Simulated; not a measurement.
# Yb4F4H4, PBE: a self-consistent calculation at fixed positions

Program: an electronic-structure code (development build), plane waves with its own PAW datasets. The cell is a known structure type with other elements put in, at an estimated volume. It was generated, and needn't be a real material.

## Input

Lengths are in Å, energies in eV and positions fractional. Keys for the starting density, mixing and convergence are left out.

```yaml
crystal:
  lattice:
    - [1.83794386, 3.18341385, 0.0]
    - [-3.67588772, 4.24455146, 6.09582616]
    - [1.83794386, 1.06113761, 6.09582616]
  atoms:
    - { symbol: Yb, position: [0.1382, 0.6206, 0.103], spin: 1.0 }
    - { symbol: Yb, position: [0.6382, 0.1206, 0.603], spin: -1.0 }
    - { symbol: Yb, position: [0.3618, 0.8794, 0.397], spin: 1.0 }
    - { symbol: Yb, position: [0.8618, 0.3794, 0.897], spin: -1.0 }
    - { symbol: F, position: [0.442, 0.186, 0.93], spin: 0.0 }
    - { symbol: F, position: [0.942, 0.686, 0.43], spin: 0.0 }
    - { symbol: F, position: [0.058, 0.314, 0.57], spin: 0.0 }
    - { symbol: F, position: [0.558, 0.814, 0.07], spin: 0.0 }
    - { symbol: H, position: [0.3245, 0.5585, 0.7925], spin: 0.0 }
    - { symbol: H, position: [0.8245, 0.0585, 0.2925], spin: 0.0 }
    - { symbol: H, position: [0.1755, 0.9415, 0.7075], spin: 0.0 }
    - { symbol: H, position: [0.6755, 0.4415, 0.2075], spin: 0.0 }
kpoints:
  mp_grid: { grid: [5, 3, 4], shift: [0.0, 0.0, 0.5] }
magnetization:
  spin_polarized: true
scf:
  occupations: { method: fermi_dirac }
hamiltonian:
  pseudopotentials: { kind: paw }
  xc: pbe
basis:
  ecutwfc: 420
```

## Result

- Free energy: -58490.3265 eV per cell, -4874.1939 eV per atom (its zero depends on the PAW datasets)
- Energy extrapolated to zero smearing: -58490.1590 eV per cell
- Valence electrons: 128
- k-points at the start of the run: 30
- Spin: collinear
- Total spin moment of the cell: about 0.1 μB

Electrons near each atom are the smooth valence density's integral over a sphere (radii in Å: Yb 1.40, F 0.96, H 0.66). The spheres may overlap, only waves up to 11 Å⁻¹ are summed, and the values aren't ionic charges. The spin moments are the program's own, from other spheres that don't overlap.

| Atom | Electrons | Spin moment, μB |
|---|---|---|
| Yb 1 | 22.17 | -0.03 |
| Yb 2 | 22.17 | -0.03 |
| Yb 3 | 22.17 | -0.03 |
| Yb 4 | 22.17 | -0.03 |
| F 5 | 6.76 | 0.00 |
| F 6 | 6.76 | 0.00 |
| F 7 | 6.76 | 0.00 |
| F 8 | 6.76 | 0.00 |
| H 9 | 0.72 | 0.00 |
| H 10 | 0.72 | 0.00 |
| H 11 | 0.72 | 0.00 |
| H 12 | 0.72 | 0.00 |

Long-wave Fourier components of the smooth valence density, as its integral over the cell times exp(-iG·r), in electrons:

| h k l | d, Å | Re | Im |
|---|---|---|---|
| 0 1 1 | 6.096 | 3.10 | 0.00 |
| 1 0 1 | 3.136 | -9.43 | 0.00 |
| 1 1 0 | 3.136 | -9.43 | 0.00 |
| 0 2 0 | 3.136 | -9.43 | 0.00 |
| 0 2 2 | 3.048 | -61.3 | 0.00 |
| 1 2 1 | 3.006 | -66.2 | 0.00 |
| 1 -1 0 | 3.006 | -66.2 | 0.00 |
| 0 1 -1 | 3.006 | -66.2 | 0.00 |
| 1 0 -1 | 2.612 | 35.9 | 0.00 |
| 1 1 2 | 2.612 | 35.9 | 0.00 |
| 0 3 1 | 2.612 | 35.9 | 0.00 |
| 1 3 2 | 2.401 | 25.3 | 0.00 |
| 1 -2 -1 | 2.401 | 25.3 | 0.00 |
| 0 0 2 | 2.401 | 25.3 | 0.00 |

This state isn't known to be the ground state.
